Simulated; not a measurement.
# Zr2K2, a composed functional: a self-consistent calculation at fixed positions

Program: an electronic-structure code (development build), plane waves with its own PAW datasets. The cell is a known structure type with other elements put in, then strained and with its atoms displaced. It was generated, and needn't be a real material.

## Input

Lengths are in Å, energies in eV and positions fractional. Keys for the starting density, mixing and convergence are left out.

```yaml
crystal:
  lattice:
    - [4.100821, -0.000844, -0.000284]
    - [-0.000844, 4.100911, 9.2e-05]
    - [-0.000506, 0.000164, 7.289621]
  atoms:
    - { symbol: Zr, position: [0.011772, 0.462788, 0.153154] }
    - { symbol: Zr, position: [0.514625, 0.00697, 0.829982] }
    - { symbol: K, position: [0.019597, 0.488799, 0.680672] }
    - { symbol: K, position: [0.484101, 0.993521, 0.31576] }
kpoints:
  mp_grid: { grid: [5, 5, 3], shift: [0.0, 0.0, 0.5] }
magnetization:
  spin_polarized: false
scf:
  occupations: { method: gaussian, width: 0.0282 }
  lower_state_search: "off"
hamiltonian:
  pseudopotentials: { kind: paw }
  xc: { exchange: { pbe: 0.89, rpbe: 0.11 }, correlation: pbe }
basis:
  ecutwfc: 420
```

## Result

- Free energy: -11438.6037 eV per cell, -2859.6509 eV per atom (its zero depends on the PAW datasets)
- Energy extrapolated to zero smearing: -11438.6018 eV per cell
- Valence electrons: 42
- k-points at the start of the run: 38
- Spin: not polarised

Electrons near each atom are the smooth valence density's integral over a sphere (radii in Å: Zr 1.40, K 1.40). The spheres may overlap, only waves up to 11 Å⁻¹ are summed, and the values aren't ionic charges.

| Atom | Electrons |
|---|---|
| Zr 1 | 9.84 |
| Zr 2 | 9.85 |
| K 3 | 8.02 |
| K 4 | 8.01 |

Long-wave Fourier components of the smooth valence density, as its integral over the cell times exp(-iG·r), in electrons:

| h k l | d, Å | Re | Im |
|---|---|---|---|
| 0 0 1 | 7.290 | 4.55 | 0.52 |
| 0 1 0 | 4.101 | 0.22 | -2.37 |
| 1 0 0 | 4.101 | -0.01 | -1.23 |
| 0 0 2 | 3.645 | -13.7 | -0.82 |
| 1 0 -1 | 3.574 | 1.38 | 1.90 |
| 0 1 1 | 3.574 | -0.87 | 0.17 |
| 0 1 -1 | 3.574 | 0.07 | -2.21 |
| 1 0 1 | 3.574 | -0.35 | -0.82 |
| 1 -1 0 | 2.900 | -20.4 | 2.61 |
| 1 1 0 | 2.899 | -20.6 | -0.55 |
| 1 0 -2 | 2.724 | 2.00 | 16.6 |
| 0 1 2 | 2.724 | -2.51 | 16.6 |
| 0 1 -2 | 2.724 | 0.12 | -15.4 |
| 1 0 2 | 2.724 | 0.29 | -15.5 |

This state isn't known to be the ground state.
